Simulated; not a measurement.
# F6Cr2K2, r2SCAN: a self-consistent calculation at fixed positions

Program: an electronic-structure code (development build), plane waves with its own PAW datasets. The cell is a slab in vacuum. It was generated, and needn't be a real material.

## Input

Lengths are in Å, energies in eV and positions fractional. Keys for the starting density, mixing and convergence are left out.

```yaml
crystal:
  lattice:
    - [5.807393, 0.0, 0.0]
    - [-0.011103, 8.51391, 0.0]
    - [0.0, 0.0, 14.582444]
  atoms:
    - { symbol: F, position: [0.300618, 0.90387, 0.141722], spin: 0.0 }
    - { symbol: F, position: [0.34151, 0.412355, 0.153055], spin: 0.0 }
    - { symbol: F, position: [0.573847, 0.112031, 0.048479], spin: 0.0 }
    - { symbol: F, position: [0.600753, 0.653465, 0.046705], spin: 0.0 }
    - { symbol: F, position: [0.829115, 0.89594, 0.157904], spin: 0.0 }
    - { symbol: F, position: [0.878202, 0.399376, 0.126779], spin: 0.0 }
    - { symbol: Cr, position: [0.603046, 0.378529, 0.043281], spin: 3.0 }
    - { symbol: K, position: [0.120154, 0.130463, 0.037107], spin: 0.0 }
    - { symbol: K, position: [0.107831, 0.656365, 0.03331], spin: 0.0 }
    - { symbol: Cr, position: [0.616287, 0.90211, 0.031426], spin: 3.0 }
kpoints:
  mp_grid: { grid: [3, 2, 1], shift: [0.0, 0.5, 0.0] }
magnetization:
  spin_polarized: true
scf:
  occupations: { method: fermi_dirac }
hamiltonian:
  pseudopotentials: { kind: paw }
  xc: r2scan
basis:
  ecutwfc: 500
```

## Result

- Free energy: -14709.7064 eV per cell, -1470.9706 eV per atom (its zero depends on the PAW datasets)
- Energy extrapolated to zero smearing: -14709.6656 eV per cell
- Valence electrons: 88
- k-points at the start of the run: 3
- Spin: collinear
- Total spin moment of the cell: about 8.0 μB

Electrons near each atom are the smooth valence density's integral over a sphere (radii in Å: F 0.96, Cr 1.40, K 1.40). The spheres may overlap, only waves up to 11 Å⁻¹ are summed, and the values aren't ionic charges. The spin moments are the program's own, from other spheres that don't overlap.

| Atom | Electrons | Spin moment, μB |
|---|---|---|
| F 1 | 6.62 | -0.02 |
| F 2 | 6.61 | -0.01 |
| F 3 | 6.76 | 0.01 |
| F 4 | 6.68 | -0.01 |
| F 5 | 6.57 | -0.16 |
| F 6 | 6.64 | -0.04 |
| Cr 7 | 12.72 | 3.08 |
| K 8 | 7.81 | 0.01 |
| K 9 | 7.79 | 0.01 |
| Cr 10 | 13.13 | 2.82 |

Long-wave Fourier components of the smooth valence density, as its integral over the cell times exp(-iG·r), in electrons:

| h k l | d, Å | Re | Im |
|---|---|---|---|
| 0 0 1 | 14.582 | 73.4 | -36.9 |
| 0 1 0 | 8.514 | 3.29 | 1.10 |
| 0 1 1 | 7.353 | 2.99 | 0.07 |
| 0 1 -1 | 7.353 | 2.66 | 1.21 |
| 0 0 2 | 7.291 | 40.8 | -52.4 |
| 1 0 0 | 5.807 | -16.7 | 11.3 |
| 0 1 2 | 5.538 | 1.45 | -0.20 |
| 0 1 -2 | 5.538 | 2.85 | 0.23 |
| 1 0 1 | 5.395 | -14.4 | 15.2 |
| 1 0 -1 | 5.395 | -18.3 | 7.67 |
| 0 0 3 | 4.861 | 12.9 | -43.6 |
| 1 -1 0 | 4.801 | -0.34 | -0.49 |
| 1 1 0 | 4.795 | -2.23 | 2.32 |
| 1 -1 1 | 4.560 | -1.87 | -2.16 |

This state isn't known to be the ground state.
